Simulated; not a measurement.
# SmB5, a composed functional: a self-consistent calculation at fixed positions

Program: an electronic-structure code (development build), plane waves with its own PAW datasets. The cell is a crystal's, with a point defect. It was generated, and needn't be a real material.

## Input

Lengths are in Å, energies in eV and positions fractional. Keys for the starting density, mixing and convergence are left out.

```yaml
crystal:
  lattice:
    - [3.937701, 0.039854, -0.000799]
    - [0.039854, 4.276427, 0.003745]
    - [-0.000799, 0.003745, 4.311554]
  atoms:
    - { symbol: Sm, position: [0.50417, 0.495197, 0.504129] }
    - { symbol: B, position: [0.00422, 0.99804, 0.302858] }
    - { symbol: B, position: [0.005352, 0.998564, 0.705487] }
    - { symbol: B, position: [0.699263, 0.001611, 0.005401] }
    - { symbol: B, position: [0.000239, 0.299713, 0.003139] }
    - { symbol: B, position: [0.995135, 0.702, 0.004179] }
kpoints:
  mp_grid: { grid: [5, 4, 4], shift: [0.5, 0.5, 0.5] }
magnetization:
  spin_polarized: false
scf:
  occupations: { method: fermi_dirac }
  lower_state_search: "off"
hamiltonian:
  pseudopotentials: { kind: paw }
  xc: { exchange: { rpw86: 0.87, rpbe: 0.13 }, correlation: pbesol }
basis:
  ecutwfc: 420
```

## Result

- Free energy: -9102.4392 eV per cell, -1517.0732 eV per atom (its zero depends on the PAW datasets)
- Energy extrapolated to zero smearing: -9102.1808 eV per cell
- Valence electrons: 31
- k-points at the start of the run: 40
- Spin: not polarised

Electrons near each atom are the smooth valence density's integral over a sphere (radii in Å: Sm 1.40, B 1.15). The spheres may overlap, only waves up to 11 Å⁻¹ are summed, and the values aren't ionic charges.

| Atom | Electrons |
|---|---|
| Sm 1 | 13.60 |
| B 2 | 3.19 |
| B 3 | 3.19 |
| B 4 | 3.16 |
| B 5 | 3.20 |
| B 6 | 3.26 |

Long-wave Fourier components of the smooth valence density, as its integral over the cell times exp(-iG·r), in electrons:

| h k l | d, Å | Re | Im |
|---|---|---|---|
| 0 0 1 | 4.311 | -6.38 | 0.16 |
| 0 1 0 | 4.276 | -6.36 | -0.31 |
| 1 0 0 | 3.937 | -3.57 | 2.03 |
| 0 1 1 | 3.039 | 8.32 | 0.03 |
| 0 1 -1 | 3.033 | 8.26 | 0.49 |
| 1 1 0 | 2.925 | 9.89 | 1.29 |
| 1 0 -1 | 2.908 | 9.81 | 1.38 |
| 1 0 1 | 2.907 | 9.90 | 0.89 |
| 1 -1 0 | 2.869 | 9.70 | 0.65 |
| 1 1 1 | 2.421 | -8.26 | 1.03 |
| 1 1 -1 | 2.419 | -8.34 | 0.59 |
| 1 -1 -1 | 2.390 | -8.10 | 0.96 |
| 1 -1 1 | 2.387 | -8.01 | 1.38 |
| 0 0 2 | 2.156 | 6.61 | -0.34 |

This state isn't known to be the ground state.
